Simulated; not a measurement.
# V2O6Ca2, r2SCAN: a self-consistent calculation at fixed positions

Program: an electronic-structure code (development build), plane waves with its own PAW datasets. The cell is a known structure type with other elements put in, at an estimated volume. It was generated, and needn't be a real material.

## Input

Lengths are in Å, energies in eV and positions fractional. Keys for the starting density, mixing and convergence are left out.

```yaml
crystal:
  lattice:
    - [0.0, 3.83923086, 3.83923086]
    - [3.83923086, 0.0, 3.83923086]
    - [3.83923086, 3.83923086, 0.0]
  atoms:
    - { symbol: V, position: [0.0, 0.0, 0.0], spin: 1.0 }
    - { symbol: V, position: [0.5, 0.5, 0.5], spin: 1.0 }
    - { symbol: O, position: [0.75, 0.25, 0.25] }
    - { symbol: O, position: [0.25, 0.75, 0.75] }
    - { symbol: O, position: [0.25, 0.75, 0.25] }
    - { symbol: O, position: [0.75, 0.25, 0.75] }
    - { symbol: O, position: [0.25, 0.25, 0.75] }
    - { symbol: O, position: [0.75, 0.75, 0.25] }
    - { symbol: Ca, position: [0.25, 0.25, 0.25] }
    - { symbol: Ca, position: [0.75, 0.75, 0.75] }
kpoints:
  mp_grid: { grid: [4, 4, 4], shift: [0.0, 0.0, 0.0] }
magnetization:
  spin_polarized: true
scf:
  occupations: { method: fermi_dirac }
hamiltonian:
  pseudopotentials: { kind: paw }
  xc: r2scan
basis:
  ecutwfc: 500
```

## Result

- Free energy: -12903.1642 eV per cell, -1290.3164 eV per atom (its zero depends on the PAW datasets)
- Energy extrapolated to zero smearing: -12903.1137 eV per cell
- Valence electrons: 82
- k-points at the start of the run: 8
- Spin: collinear
- Total spin moment of the cell: about 1.9 μB

Electrons near each atom are the smooth valence density's integral over a sphere (radii in Å: V 1.40, O 0.95, Ca 1.40). The spheres may overlap, only waves up to 11 Å⁻¹ are summed, and the values aren't ionic charges. The spin moments are the program's own, from other spheres that don't overlap.

| Atom | Electrons | Spin moment, μB |
|---|---|---|
| V 1 | 13.45 | 0.80 |
| V 2 | 13.45 | 0.80 |
| O 3 | 5.76 | -0.02 |
| O 4 | 5.76 | -0.02 |
| O 5 | 5.76 | -0.02 |
| O 6 | 5.76 | -0.02 |
| O 7 | 5.76 | -0.02 |
| O 8 | 5.76 | -0.02 |
| Ca 9 | 8.33 | 0.00 |
| Ca 10 | 8.33 | 0.00 |

Long-wave Fourier components of the smooth valence density, as its integral over the cell times exp(-iG·r), in electrons:

| h k l | d, Å | Re | Im |
|---|---|---|---|
| 0 1 1 | 3.839 | 15.9 | 0.00 |
| 1 0 1 | 3.839 | 15.9 | 0.00 |
| 1 1 0 | 3.839 | 15.9 | 0.00 |
| 0 1 -1 | 2.715 | 16.9 | 0.00 |
| 1 0 -1 | 2.715 | 16.9 | 0.00 |
| 1 1 2 | 2.715 | 16.9 | 0.00 |
| 1 2 1 | 2.715 | 16.9 | 0.00 |
| 1 -1 0 | 2.715 | 16.9 | 0.00 |
| 2 1 1 | 2.715 | 16.9 | 0.00 |
| 0 0 2 | 2.217 | -16.4 | 0.00 |
| 0 2 0 | 2.217 | -16.4 | 0.00 |
| 2 0 0 | 2.217 | -16.4 | 0.00 |
| 2 2 2 | 2.217 | -16.4 | 0.00 |
| 0 2 2 | 1.920 | 34.6 | 0.00 |

This state isn't known to be the ground state.
